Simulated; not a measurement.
# Sb3TePd2, PBE: a self-consistent calculation at fixed positions

Program: an electronic-structure code (development build), plane waves with its own PAW datasets. The cell is a slab in vacuum. It was generated, and needn't be a real material.

## Input

Lengths are in Å, energies in eV and positions fractional. Keys for the starting density, mixing and convergence are left out.

```yaml
crystal:
  lattice:
    - [5.738645, 0.0, 0.0]
    - [-0.052413, -4.604547, 0.0]
    - [0.0, 0.0, 19.75273363]
  atoms:
    - { symbol: Sb, position: [0.078288, 0.503659, 0.57743573] }
    - { symbol: Sb, position: [0.324784, 0.576391, 0.4518064] }
    - { symbol: Sb, position: [0.862978, 0.502464, 0.45212732] }
    - { symbol: Te, position: [0.564133, 0.065031, 0.56966616] }
    - { symbol: Pd, position: [0.12207, 0.969729, 0.50373083] }
    - { symbol: Pd, position: [0.587336, 0.033634, 0.42256427] }
kpoints:
  mp_grid: { grid: [3, 4, 1], shift: [0.5, 0.5, 0.0] }
magnetization:
  spin_polarized: false
scf:
  occupations: { method: fermi_dirac }
hamiltonian:
  pseudopotentials: { kind: paw }
  xc: pbe
basis:
  ecutwfc: 420
efield:
  axis: 3
  dipole_correction: true
  amplitude: 0.298
```

## Result

- Free energy: -40376.8329 eV per cell, -6729.4722 eV per atom (its zero depends on the PAW datasets)
- Energy extrapolated to zero smearing: -40376.7414 eV per cell
- Valence electrons: 97
- k-points at the start of the run: 6
- Spin: not polarised

Electrons near each atom are the smooth valence density's integral over a sphere (radii in Å: Sb 1.40, Te 1.40, Pd 1.40). The spheres may overlap, only waves up to 11 Å⁻¹ are summed, and the values aren't ionic charges.

| Atom | Electrons |
|---|---|
| Sb 1 | 13.07 |
| Sb 2 | 13.32 |
| Sb 3 | 13.19 |
| Te 4 | 13.97 |
| Pd 5 | 17.48 |
| Pd 6 | 17.21 |

Long-wave Fourier components of the smooth valence density, as its integral over the cell times exp(-iG·r), in electrons:

| h k l | d, Å | Re | Im |
|---|---|---|---|
| 0 0 1 | 19.753 | -89.1 | -3.16 |
| 0 0 2 | 9.876 | 67.7 | 6.26 |
| 0 0 3 | 6.584 | -39.3 | -9.10 |
| 1 0 0 | 5.738 | -0.96 | -5.04 |
| 1 0 1 | 5.511 | 3.69 | 11.3 |
| 1 0 -1 | 5.511 | -4.45 | 0.00 |
| 1 0 2 | 4.962 | -2.91 | -16.8 |
| 1 0 -2 | 4.962 | 10.8 | 2.18 |
| 0 0 4 | 4.938 | 11.4 | 11.3 |
| 0 1 0 | 4.604 | 6.98 | 0.60 |
| 0 1 1 | 4.484 | -4.49 | -1.64 |
| 0 1 -1 | 4.484 | -8.57 | -0.59 |
| 1 0 3 | 4.326 | -1.02 | 19.7 |
| 1 0 -3 | 4.326 | -16.3 | -0.94 |

This state isn't known to be the ground state.
